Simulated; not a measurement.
# O6CuSr2Te, r2SCAN: a self-consistent calculation at fixed positions

Program: an electronic-structure code (development build), plane waves with its own PAW datasets. The cell is a crystal's, with a point defect. It was generated, and needn't be a real material.

## Input

Lengths are in Å, energies in eV and positions fractional. Keys for the starting density, mixing and convergence are left out.

```yaml
crystal:
  lattice:
    - [0.00297, 5.490854, -0.024705]
    - [5.46138, 0.00297, 0.002971]
    - [2.729859, 2.766169, -4.2557]
  atoms:
    - { symbol: O, position: [0.208383, 0.290725, 0.994409] }
    - { symbol: O, position: [0.306445, 0.790774, 0.989449] }
    - { symbol: O, position: [0.769066, 0.697555, 0.011378] }
    - { symbol: Cu, position: [0.738445, 0.226763, 0.980873] }
    - { symbol: O, position: [0.275766, 0.286973, 0.433107] }
    - { symbol: O, position: [0.756661, 0.726508, 0.537508] }
    - { symbol: Sr, position: [0.765109, 0.233984, 0.507325] }
    - { symbol: Sr, position: [0.27333, 0.767269, 0.479474] }
    - { symbol: O, position: [0.004992, 0.001266, 0.020232] }
    - { symbol: Te, position: [0.48, 0.510919, 0.985956] }
kpoints:
  mp_grid: { grid: [4, 4, 4], shift: [0.5, 0.0, 0.0] }
magnetization:
  spin_polarized: false
scf:
  occupations: { method: fermi_dirac, width: 0.1165 }
  lower_state_search: "off"
hamiltonian:
  pseudopotentials: { kind: paw }
  xc: r2scan
basis:
  ecutwfc: 500
```

## Result

- Free energy: -24141.3909 eV per cell, -2414.1391 eV per atom (its zero depends on the PAW datasets)
- Energy extrapolated to zero smearing: -24141.3252 eV per cell
- Valence electrons: 91
- k-points at the start of the run: 32
- Spin: not polarised

Electrons near each atom are the smooth valence density's integral over a sphere (radii in Å: O 0.95, Cu 1.40, Sr 1.40, Te 1.40). The spheres may overlap, only waves up to 11 Å⁻¹ are summed, and the values aren't ionic charges.

| Atom | Electrons |
|---|---|
| O 1 | 5.72 |
| O 2 | 5.82 |
| O 3 | 5.65 |
| Cu 4 | 19.14 |
| O 5 | 5.74 |
| O 6 | 5.71 |
| Sr 7 | 8.08 |
| Sr 8 | 8.06 |
| O 9 | 5.33 |
| Te 10 | 15.82 |

Long-wave Fourier components of the smooth valence density, as the integral over the cell of the density times exp(-iG·r), in electrons:

| h k l | d, Å | Re | Im |
|---|---|---|---|
| 1 0 1 | 4.630 | -12.6 | 8.19 |
| 0 1 0 | 4.595 | -6.77 | -10.5 |
| 1 0 0 | 4.591 | -8.84 | 10.2 |
| 0 1 1 | 4.591 | -5.77 | -11.8 |
| 0 0 1 | 4.245 | 26.0 | 1.05 |
| 1 1 1 | 3.874 | 23.5 | 3.06 |
| 1 -1 0 | 3.870 | 2.09 | 4.56 |
| 1 -1 1 | 2.870 | 2.11 | 0.39 |
| 1 1 2 | 2.869 | 21.3 | 3.90 |
| 1 1 0 | 2.854 | 22.0 | 0.19 |
| 1 -1 -1 | 2.850 | 2.39 | 4.98 |
| 2 0 1 | 2.745 | 3.99 | -2.69 |
| 0 2 1 | 2.731 | 5.17 | -4.65 |
| 1 0 2 | 2.525 | -1.17 | 5.93 |

This state isn't known to be the ground state.
